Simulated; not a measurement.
# NdS, r2SCAN: a self-consistent calculation at fixed positions

Program: an electronic-structure code (development build), plane waves with its own PAW datasets. The cell is a known structure type with other elements put in, then strained and with its atoms displaced. It was generated, and needn't be a real material.

## Input

Lengths are in Å, energies in eV and positions fractional. Keys for the starting density, mixing and convergence are left out.

```yaml
crystal:
  lattice:
    - [-0.023261, 3.01497, 3.054519]
    - [3.106699, -0.019479, 3.050737]
    - [3.039296, 2.943785, 0.047924]
  atoms:
    - { symbol: Nd, position: [0.016522, 0.051133, 0.033583] }
    - { symbol: S, position: [0.615868, 0.500896, 0.432193] }
kpoints:
  mp_grid: { grid: [5, 5, 5], shift: [0.0, 0.0, 0.5] }
magnetization:
  spin_polarized: false
scf:
  occupations: { method: fermi_dirac }
  lower_state_search: standard
hamiltonian:
  pseudopotentials: { kind: paw }
  xc: r2scan
basis:
  ecutwfc: 500
```

## Result

- Free energy: -8252.4377 eV per cell, -4126.2188 eV per atom (its zero depends on the PAW datasets)
- Energy extrapolated to zero smearing: -8252.2644 eV per cell
- Valence electrons: 20
- k-points at the start of the run: 63
- Spin: not polarised

Electrons near each atom are the smooth valence density's integral over a sphere (radii in Å: Nd 1.40, S 1.32). The spheres may overlap, only waves up to 11 Å⁻¹ are summed, and the values aren't ionic charges.

| Atom | Electrons |
|---|---|
| Nd 1 | 11.52 |
| S 2 | 5.40 |

Long-wave Fourier components of the smooth valence density, as its integral over the cell times exp(-iG·r), in electrons:

| h k l | d, Å | Re | Im |
|---|---|---|---|
| 1 0 0 | 3.541 | 5.30 | 1.49 |
| 0 1 0 | 3.533 | 4.04 | -2.50 |
| 1 1 1 | 3.504 | 3.04 | -3.63 |
| 0 0 1 | 3.431 | 4.50 | -3.00 |
| 0 1 1 | 3.083 | 8.41 | -2.29 |
| 1 1 0 | 3.028 | 8.09 | -4.59 |
| 1 0 1 | 2.988 | 8.77 | -2.82 |
| 1 -1 0 | 2.179 | 4.68 | 0.11 |
| 1 2 1 | 2.177 | 3.31 | -3.55 |
| 2 1 1 | 2.146 | 3.38 | -3.52 |
| 1 0 -1 | 2.145 | 4.22 | -0.57 |
| 1 1 2 | 2.114 | 3.43 | -2.65 |
| 0 1 -1 | 2.108 | 4.58 | -0.82 |
| 0 2 1 | 1.871 | 1.39 | -2.23 |

This state isn't known to be the ground state.
